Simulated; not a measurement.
# Sn2AlB2, a composed functional: a self-consistent calculation at fixed positions

Program: an electronic-structure code (development build), plane waves with its own PAW datasets. The cell is a known structure type with other elements put in, at an estimated volume. It was generated, and needn't be a real material.

## Input

Lengths are in Å, energies in eV and positions fractional. Keys for the starting density, mixing and convergence are left out.

```yaml
crystal:
  lattice:
    - [3.359461, 0.0, 0.0]
    - [1.679731, -6.31982, 0.0]
    - [0.0, 0.0, -3.394002]
  atoms:
    - { symbol: Sn, position: [0.14686, 0.70628, 0.0] }
    - { symbol: Sn, position: [0.85314, 0.29372, 0.0] }
    - { symbol: Al, position: [0.5, 0.0, 0.5] }
    - { symbol: B, position: [0.29401, 0.41198, 0.5] }
    - { symbol: B, position: [0.70599, 0.58802, 0.5] }
kpoints:
  mp_grid: { grid: [6, 3, 5], shift: [0.0, 0.0, 0.0] }
magnetization:
  spin_polarized: false
scf:
  occupations: { method: tetrahedron }
  lower_state_search: "off"
hamiltonian:
  pseudopotentials: { kind: paw }
  xc: { exchange: rpw86, correlation: none }
basis:
  ecutwfc: 420
```

## Result

- Free energy: -12834.8755 eV per cell, -2566.9751 eV per atom (its zero depends on the PAW datasets)
- Valence electrons: 37
- k-points at the start of the run: 30
- Spin: not polarised

Electrons near each atom are the smooth valence density's integral over a sphere (radii in Å: Sn 1.40, Al 1.40, B 1.15). The spheres may overlap, only waves up to 11 Å⁻¹ are summed, and the values aren't ionic charges.

| Atom | Electrons |
|---|---|
| Sn 1 | 12.46 |
| Sn 2 | 12.46 |
| Al 3 | 2.02 |
| B 4 | 2.89 |
| B 5 | 2.89 |

Long-wave Fourier components of the smooth valence density, as its integral over the cell times exp(-iG·r), in electrons:

| h k l | d, Å | Re | Im |
|---|---|---|---|
| 0 1 0 | 6.320 | -8.71 | 0.00 |
| 0 0 1 | 3.394 | 13.8 | 0.00 |
| 1 0 0 | 3.247 | 8.91 | 0.00 |
| 1 1 0 | 3.247 | 8.91 | 0.00 |
| 0 2 0 | 3.160 | -12.6 | 0.00 |
| 0 1 1 | 2.990 | -2.43 | 0.00 |
| 0 1 -1 | 2.990 | -2.43 | 0.00 |
| 1 2 0 | 2.627 | -11.9 | 0.00 |
| 1 -1 0 | 2.627 | -11.9 | 0.00 |
| 1 0 1 | 2.346 | 8.25 | 0.00 |
| 1 0 -1 | 2.346 | 8.25 | 0.00 |
| 1 1 1 | 2.346 | 8.24 | 0.00 |
| 1 1 -1 | 2.346 | 8.24 | 0.00 |
| 0 2 1 | 2.313 | -11.4 | 0.00 |

This state isn't known to be the ground state.
